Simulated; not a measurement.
# N4Sr4, PBE: a self-consistent calculation at fixed positions

Program: an electronic-structure code (development build), plane waves with its own PAW datasets. The cell is a slab in vacuum. It was generated, and needn't be a real material.

## Input

Lengths are in Å, energies in eV and positions fractional. Keys for the starting density, mixing and convergence are left out.

```yaml
crystal:
  lattice:
    - [3.833282, 0.0, 0.0]
    - [2.055935, 6.85589, 0.0]
    - [0.0, 0.0, 18.551441]
  atoms:
    - { symbol: "N", position: [0.013297, 0.084002, 0.144934] }
    - { symbol: "N", position: [0.977129, 0.030877, 0.21985] }
    - { symbol: Sr, position: [0.636518, 0.719532, 0.144965] }
    - { symbol: Sr, position: [0.309394, 0.359411, 0.206308] }
    - { symbol: "N", position: [0.775968, 0.558333, 0.276412] }
    - { symbol: "N", position: [0.264289, 0.513994, 0.090005] }
    - { symbol: Sr, position: [0.868612, 0.327441, 0.050076] }
    - { symbol: Sr, position: [0.135079, 0.791534, 0.3289] }
kpoints:
  mp_grid: { grid: [5, 3, 1], shift: [0.5, 0.5, 0.0] }
magnetization:
  spin_polarized: false
scf:
  occupations: { method: fermi_dirac }
  lower_state_search: "off"
hamiltonian:
  pseudopotentials: { kind: paw }
  xc: pbe
basis:
  ecutwfc: 420
```

## Result

- Free energy: -15713.2855 eV per cell, -1964.1607 eV per atom (its zero depends on the PAW datasets)
- Energy extrapolated to zero smearing: -15713.1857 eV per cell
- Valence electrons: 60
- k-points at the start of the run: 8
- Spin: not polarised

Electrons near each atom are the smooth valence density's integral over a sphere (radii in Å: N 1.02, Sr 1.40). The spheres may overlap, only waves up to 11 Å⁻¹ are summed, and the values aren't ionic charges.

| Atom | Electrons |
|---|---|
| N 1 | 4.81 |
| N 2 | 4.76 |
| Sr 3 | 8.11 |
| Sr 4 | 8.18 |
| N 5 | 4.55 |
| N 6 | 4.73 |
| Sr 7 | 8.25 |
| Sr 8 | 8.06 |

Long-wave Fourier components of the smooth valence density, as the integral over the cell of the density times exp(-iG·r), in electrons:

| h k l | d, Å | Re | Im |
|---|---|---|---|
| 0 0 1 | 18.551 | 20.6 | -45.2 |
| 0 0 2 | 9.276 | -16.0 | -20.7 |
| 0 1 0 | 6.856 | -9.63 | 1.31 |
| 0 1 1 | 6.431 | -2.91 | -3.59 |
| 0 1 -1 | 6.431 | -10.9 | -13.7 |
| 0 0 3 | 6.184 | -5.48 | -2.07 |
| 0 1 2 | 5.513 | -11.1 | -1.34 |
| 0 1 -2 | 5.513 | 6.16 | -11.2 |
| 0 0 4 | 4.638 | -3.45 | -5.15 |
| 0 1 3 | 4.592 | -3.66 | 7.28 |
| 0 1 -3 | 4.592 | -2.35 | 0.70 |
| 0 1 4 | 3.841 | 1.44 | -1.57 |
| 0 1 -4 | 3.841 | -6.88 | -16.1 |
| 1 1 0 | 3.711 | 6.39 | -4.21 |

This state isn't known to be the ground state.
